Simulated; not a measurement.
# Sn5Cu6Yb2Ce, PBE: a self-consistent calculation at fixed positions

Program: an electronic-structure code (development build), plane waves with its own PAW datasets. The cell is a crystal's, with a point defect. It was generated, and needn't be a real material.

## Input

Lengths are in Å, energies in eV and positions fractional. Keys for the starting density, mixing and convergence are left out.

```yaml
crystal:
  lattice:
    - [-2.229818, 4.990898, 6.499958]
    - [4.447644, -0.037812, 0.024908]
    - [2.14463, 4.807756, -6.388539]
  atoms:
    - { symbol: Sn, position: [0.697951, 0.345591, 0.984554] }
    - { symbol: Sn, position: [0.998311, 0.316223, 0.35034] }
    - { symbol: Sn, position: [0.333114, 0.650984, 0.991444] }
    - { symbol: Sn, position: [0.005557, 0.659481, 0.697769] }
    - { symbol: Cu, position: [0.659322, 0.48092, 0.678087] }
    - { symbol: Cu, position: [0.311708, 0.540923, 0.307213] }
    - { symbol: Yb, position: [0.311007, 0.307063, 0.694201] }
    - { symbol: Ce, position: [0.691098, 0.704476, 0.302788] }
    - { symbol: Sn, position: [0.506741, 0.023093, 0.507989] }
    - { symbol: Cu, position: [0.397366, 0.104438, 0.170633] }
    - { symbol: Cu, position: [0.831823, 0.101453, 0.57903] }
    - { symbol: Cu, position: [0.583316, 0.864177, 0.852705] }
    - { symbol: Cu, position: [0.164622, 0.891694, 0.404731] }
    - { symbol: Yb, position: [0.999011, 0.991519, 0.981216] }
kpoints:
  mp_grid: { grid: [3, 4, 3], shift: [0.0, 0.0, 0.5] }
magnetization:
  spin_polarized: false
scf:
  occupations: { method: fermi_dirac }
  lower_state_search: "off"
hamiltonian:
  pseudopotentials: { kind: paw }
  xc: pbe
basis:
  ecutwfc: 420
```

## Result

- Free energy: -104041.7608 eV per cell, -7431.5543 eV per atom (its zero depends on the PAW datasets)
- Energy extrapolated to zero smearing: -104041.5135 eV per cell
- Valence electrons: 244
- k-points at the start of the run: 19
- Spin: not polarised

Electrons near each atom are the smooth valence density's integral over a sphere (radii in Å: Sn 1.40, Cu 1.40, Yb 1.40, Ce 1.40). The spheres may overlap, only waves up to 11 Å⁻¹ are summed, and the values aren't ionic charges.

| Atom | Electrons |
|---|---|
| Sn 1 | 12.48 |
| Sn 2 | 12.44 |
| Sn 3 | 12.45 |
| Sn 4 | 12.35 |
| Cu 5 | 18.67 |
| Cu 6 | 18.57 |
| Yb 7 | 22.07 |
| Ce 8 | 9.34 |
| Sn 9 | 12.46 |
| Cu 10 | 18.60 |
| Cu 11 | 18.66 |
| Cu 12 | 18.71 |
| Cu 13 | 18.57 |
| Yb 14 | 22.00 |

Long-wave Fourier components of the smooth valence density, as its integral over the cell times exp(-iG·r), in electrons:

| h k l | d, Å | Re | Im |
|---|---|---|---|
| 1 0 0 | 7.891 | -16.2 | -13.0 |
| 0 0 1 | 7.720 | -13.4 | 14.6 |
| 1 0 -1 | 6.455 | 26.0 | 7.71 |
| 1 0 1 | 4.898 | -42.1 | -1.47 |
| 0 1 0 | 4.220 | 16.7 | -7.50 |
| 1 -1 -1 | 4.190 | 8.35 | -16.0 |
| 1 -1 0 | 4.076 | 11.9 | 1.96 |
| 0 1 1 | 4.023 | 12.7 | 3.20 |
| 2 0 -1 | 3.973 | 2.28 | -0.89 |
| 2 0 0 | 3.945 | -4.52 | 7.85 |
| 1 0 -2 | 3.907 | 11.7 | 6.41 |
| 0 0 2 | 3.860 | -3.35 | 3.10 |
| 0 1 -1 | 3.448 | 3.07 | 18.1 |
| 1 1 0 | 3.445 | 18.5 | 5.77 |

This state isn't known to be the ground state.
